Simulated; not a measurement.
# Cu4BaAs2, PBE: a self-consistent calculation at fixed positions

Program: an electronic-structure code (development build), plane waves with its own PAW datasets. The cell matches entry 1521018 of the Crystallography Open Database, at 1.035 times its volume per atom.

## Input

Lengths are in Å, energies in eV and positions fractional. Keys for the starting density, mixing and convergence are left out.

```yaml
crystal:
  lattice:
    - [2.141637, 3.709422, 0.0]
    - [-2.141637, 3.709422, 0.0]
    - [0.0, -2.472948, 8.253274]
  atoms:
    - { symbol: Cu, position: [0.1438, 0.1438, 0.4314] }
    - { symbol: Cu, position: [0.8562, 0.8562, 0.5686] }
    - { symbol: Cu, position: [0.4423, 0.4423, 0.3269] }
    - { symbol: Cu, position: [0.5577, 0.5577, 0.6731] }
    - { symbol: Ba, position: [0.0, 0.0, 0.0] }
    - { symbol: As, position: [0.2436, 0.2436, 0.7308] }
    - { symbol: As, position: [0.7564, 0.7564, 0.2692] }
kpoints:
  mp_grid: { grid: [5, 5, 2], shift: [0.5, 0.5, 0.0] }
magnetization:
  spin_polarized: false
scf:
  occupations: { method: fermi_dirac }
  lower_state_search: "off"
hamiltonian:
  pseudopotentials: { kind: paw }
  xc: pbe
basis:
  ecutwfc: 420
```

## Result

- Free energy: -42164.9041 eV per cell, -6023.5577 eV per atom (its zero depends on the PAW datasets)
- Energy extrapolated to zero smearing: -42164.8793 eV per cell
- Valence electrons: 116
- k-points at the start of the run: 18
- Spin: not polarised

Electrons near each atom are the smooth valence density's integral over a sphere (radii in Å: Cu 1.40, Ba 1.40, As 1.40). The spheres may overlap, only waves up to 11 Å⁻¹ are summed, and the values aren't ionic charges.

| Atom | Electrons |
|---|---|
| Cu 1 | 18.55 |
| Cu 2 | 18.55 |
| Cu 3 | 18.59 |
| Cu 4 | 18.59 |
| Ba 5 | 7.43 |
| As 6 | 14.20 |
| As 7 | 14.20 |

Long-wave Fourier components of the smooth valence density, as its integral over the cell times exp(-iG·r), in electrons:

| h k l | d, Å | Re | Im |
|---|---|---|---|
| 0 0 1 | 8.253 | -45.1 | 0.00 |
| 0 0 2 | 4.127 | -15.2 | 0.00 |
| 0 1 0 | 3.668 | -4.38 | 0.00 |
| 1 0 0 | 3.668 | -4.38 | 0.00 |
| 1 1 -1 | 3.668 | -4.37 | 0.00 |
| 0 1 -1 | 3.553 | -1.68 | 0.00 |
| 1 0 -1 | 3.553 | -1.68 | 0.00 |
| 1 1 0 | 3.553 | -1.66 | 0.00 |
| 0 1 1 | 3.182 | 1.42 | 0.00 |
| 1 0 1 | 3.182 | 1.42 | 0.00 |
| 1 1 -2 | 3.182 | 1.39 | 0.00 |
| 0 1 -2 | 2.969 | 8.62 | 0.00 |
| 1 0 -2 | 2.969 | 8.62 | 0.00 |
| 1 1 1 | 2.969 | 8.62 | 0.00 |

This state isn't known to be the ground state.
